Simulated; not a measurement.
# Fe6Ga6Sc, PBE: a self-consistent calculation at fixed positions

Program: an electronic-structure code (development build), plane waves with its own PAW datasets. The cell is a crystal's, with a point defect. It was generated, and needn't be a real material.

## Input

Lengths are in Å, energies in eV and positions fractional. Keys for the starting density, mixing and convergence are left out.

```yaml
crystal:
  lattice:
    - [-0.057014, -0.115197, 5.105848]
    - [4.29723, -4.466417, 2.603982]
    - [4.20211, 4.317497, -2.699947]
  atoms:
    - { symbol: Fe, position: [0.465885, 0.749452, 0.742659] }
    - { symbol: Fe, position: [0.485539, 0.220062, 0.215162] }
    - { symbol: Fe, position: [0.394036, 0.144839, 0.833647] }
    - { symbol: Ga, position: [0.691352, 0.810368, 0.182761] }
    - { symbol: Ga, position: [0.071254, 0.337709, 0.36216] }
    - { symbol: Ga, position: [0.023843, 0.643323, 0.648787] }
    - { symbol: Sc, position: [0.007783, 0.001399, 0.048176] }
    - { symbol: Ga, position: [0.306708, 0.670388, 0.369117] }
    - { symbol: Ga, position: [0.627692, 0.34583, 0.658732] }
    - { symbol: Ga, position: [0.504768, 0.960701, 0.491735] }
    - { symbol: Fe, position: [0.946973, 0.999131, 0.489466] }
    - { symbol: Fe, position: [0.538504, 0.475164, 0.016159] }
    - { symbol: Fe, position: [0.990424, 0.504684, 0.034033] }
kpoints:
  mp_grid: { grid: [4, 3, 3], shift: [0.5, 0.0, 0.0] }
magnetization:
  spin_polarized: false
scf:
  occupations: { method: fermi_dirac }
  lower_state_search: "off"
hamiltonian:
  pseudopotentials: { kind: paw }
  xc: pbe
basis:
  ecutwfc: 420
```

## Result

- Free energy: -51715.1068 eV per cell, -3978.0851 eV per atom (its zero depends on the PAW datasets)
- Energy extrapolated to zero smearing: -51714.7702 eV per cell
- Valence electrons: 185
- k-points at the start of the run: 18
- Spin: not polarised

Electrons near each atom are the smooth valence density's integral over a sphere (radii in Å: Fe 1.40, Ga 1.40, Sc 1.40). The spheres may overlap, only waves up to 11 Å⁻¹ are summed, and the values aren't ionic charges.

| Atom | Electrons |
|---|---|
| Fe 1 | 15.96 |
| Fe 2 | 15.93 |
| Fe 3 | 15.64 |
| Ga 4 | 12.50 |
| Ga 5 | 12.32 |
| Ga 6 | 12.16 |
| Sc 7 | 9.51 |
| Ga 8 | 12.47 |
| Ga 9 | 12.15 |
| Ga 10 | 12.57 |
| Fe 11 | 15.98 |
| Fe 12 | 15.80 |
| Fe 13 | 15.89 |

Long-wave Fourier components of the smooth valence density, as its integral over the cell times exp(-iG·r), in electrons:

| h k l | d, Å | Re | Im |
|---|---|---|---|
| 0 1 0 | 6.175 | -3.39 | 0.43 |
| 0 0 1 | 5.957 | -2.67 | -4.84 |
| 1 1 -1 | 4.486 | -21.1 | -10.4 |
| 1 0 -1 | 4.419 | -12.0 | 17.8 |
| 0 1 -1 | 4.329 | -14.2 | -8.90 |
| 1 1 0 | 4.328 | -7.40 | 10.1 |
| 1 0 0 | 4.309 | -21.4 | -2.56 |
| 0 1 1 | 4.247 | -29.3 | -10.9 |
| 1 2 -1 | 3.152 | -2.53 | 5.48 |
| 1 1 -2 | 3.126 | 5.30 | 2.60 |
| 1 0 -2 | 3.087 | 4.59 | 10.6 |
| 0 2 0 | 3.087 | 2.37 | -1.95 |
| 1 -1 -1 | 3.084 | -1.70 | -10.3 |
| 1 2 0 | 3.081 | 9.67 | 8.27 |

This state isn't known to be the ground state.
